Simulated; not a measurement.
# SrGa3, PBE: a self-consistent calculation at fixed positions

Program: an electronic-structure code (development build), plane waves with its own PAW datasets. The cell is a known structure type with other elements put in, then strained and with its atoms displaced. It was generated, and needn't be a real material.

## Input

Lengths are in Å, energies in eV and positions fractional. Keys for the starting density, mixing and convergence are left out.

```yaml
crystal:
  lattice:
    - [4.378397, -0.009856, 0.01876]
    - [-0.009856, 4.323069, -0.037721]
    - [0.01876, -0.037721, 4.385699]
  atoms:
    - { symbol: Sr, position: [0.968174, 0.038387, 0.986388] }
    - { symbol: Ga, position: [0.011818, 0.494902, 0.511441] }
    - { symbol: Ga, position: [0.488789, 0.990486, 0.527452] }
    - { symbol: Ga, position: [0.484913, 0.476428, 0.981102] }
kpoints:
  mp_grid: { grid: [4, 4, 4], shift: [0.5, 0.5, 0.5] }
magnetization:
  spin_polarized: false
scf:
  occupations: { method: fermi_dirac }
  lower_state_search: "off"
hamiltonian:
  pseudopotentials: { kind: paw }
  xc: pbe
basis:
  ecutwfc: 420
```

## Result

- Free energy: -14893.6468 eV per cell, -3723.4117 eV per atom (its zero depends on the PAW datasets)
- Energy extrapolated to zero smearing: -14893.6039 eV per cell
- Valence electrons: 49
- k-points at the start of the run: 32
- Spin: not polarised

Electrons near each atom are the smooth valence density's integral over a sphere (radii in Å: Sr 1.40, Ga 1.40). The spheres may overlap, only waves up to 11 Å⁻¹ are summed, and the values aren't ionic charges.

| Atom | Electrons |
|---|---|
| Sr 1 | 8.27 |
| Ga 2 | 11.90 |
| Ga 3 | 11.89 |
| Ga 4 | 11.91 |

Long-wave Fourier components of the smooth valence density, as its integral over the cell times exp(-iG·r), in electrons:

| h k l | d, Å | Re | Im |
|---|---|---|---|
| 0 0 1 | 4.385 | -3.94 | 4.46 |
| 1 0 0 | 4.378 | -4.11 | -1.22 |
| 0 1 0 | 4.323 | -4.14 | -2.88 |
| 1 0 1 | 3.112 | -4.36 | -0.20 |
| 0 1 -1 | 3.105 | -4.49 | -3.00 |
| 1 0 -1 | 3.085 | -4.73 | 3.00 |
| 1 -1 0 | 3.083 | -4.85 | 2.41 |
| 1 1 0 | 3.069 | -4.63 | 1.21 |
| 0 1 1 | 3.052 | -4.13 | -2.48 |
| 1 -1 1 | 2.544 | 27.5 | -0.48 |
| 1 1 -1 | 2.522 | 27.6 | 3.27 |
| 1 1 1 | 2.507 | 27.3 | 1.76 |
| 1 -1 -1 | 2.501 | 27.4 | 1.02 |
| 0 0 2 | 2.192 | 24.3 | -1.33 |

This state isn't known to be the ground state.
